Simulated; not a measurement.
# La2Si4Al2, a composed functional: a self-consistent calculation at fixed positions

Program: an electronic-structure code (development build), plane waves with its own PAW datasets. The cell is strained, with displaced atoms. It was generated, and needn't be a real material.

## Input

Lengths are in Å, energies in eV and positions fractional. Keys for the starting density, mixing and convergence are left out.

```yaml
crystal:
  lattice:
    - [2.154327, 3.717549, 0.02787]
    - [-2.135143, 3.706473, -0.017491]
    - [0.123639, 0.016333, 11.53968]
  atoms:
    - { symbol: La, position: [0.957491, 0.059669, 0.184983] }
    - { symbol: La, position: [0.971183, 0.057201, 0.815493] }
    - { symbol: Si, position: [0.368288, 0.290167, 0.000239] }
    - { symbol: Si, position: [0.57749, 0.699347, 0.017021] }
    - { symbol: Si, position: [0.371344, 0.382982, 0.372461] }
    - { symbol: Si, position: [0.633158, 0.659135, 0.630436] }
    - { symbol: Al, position: [0.355858, 0.267371, 0.576021] }
    - { symbol: Al, position: [0.673226, 0.680717, 0.416495] }
kpoints:
  mp_grid: { grid: [5, 5, 2], shift: [0.5, 0.0, 0.0] }
magnetization:
  spin_polarized: false
scf:
  occupations: { method: methfessel_paxton, width: 0.0174 }
  lower_state_search: "off"
hamiltonian:
  pseudopotentials: { kind: paw }
  xc: { exchange: pbe, correlation: none }
basis:
  ecutwfc: 420
```

## Result

- Free energy: -15862.7069 eV per cell, -1982.8384 eV per atom (its zero depends on the PAW datasets)
- Energy extrapolated to zero smearing: -15862.7068 eV per cell
- Valence electrons: 44
- k-points at the start of the run: 26
- Spin: not polarised

Electrons near each atom are the smooth valence density's integral over a sphere (radii in Å: La 1.40, Si 1.40, Al 1.40). The spheres may overlap, only waves up to 11 Å⁻¹ are summed, and the values aren't ionic charges.

| Atom | Electrons |
|---|---|
| La 1 | 8.23 |
| La 2 | 8.18 |
| Si 3 | 3.53 |
| Si 4 | 3.53 |
| Si 5 | 3.55 |
| Si 6 | 3.49 |
| Al 7 | 2.22 |
| Al 8 | 2.23 |

Long-wave Fourier components of the smooth valence density, as the integral over the cell of the density times exp(-iG·r), in electrons:

| h k l | d, Å | Re | Im |
|---|---|---|---|
| 0 0 1 | 11.538 | 5.64 | -0.48 |
| 0 0 2 | 5.769 | -3.42 | -0.51 |
| 0 0 3 | 3.846 | -4.25 | -0.64 |
| 1 0 0 | 3.722 | 4.08 | 2.08 |
| 1 1 0 | 3.712 | 7.68 | -1.84 |
| 0 1 0 | 3.705 | 6.21 | -3.73 |
| 1 0 1 | 3.563 | 3.31 | 0.61 |
| 0 1 -1 | 3.546 | 5.82 | -2.09 |
| 1 1 1 | 3.536 | 6.11 | -1.29 |
| 1 1 -1 | 3.531 | 2.21 | -0.42 |
| 1 0 -1 | 3.522 | 4.45 | 0.18 |
| 0 1 1 | 3.510 | 3.81 | -1.19 |
| 1 0 2 | 3.156 | -6.57 | -1.40 |
| 0 1 -2 | 3.142 | -7.46 | 2.29 |

This state isn't known to be the ground state.
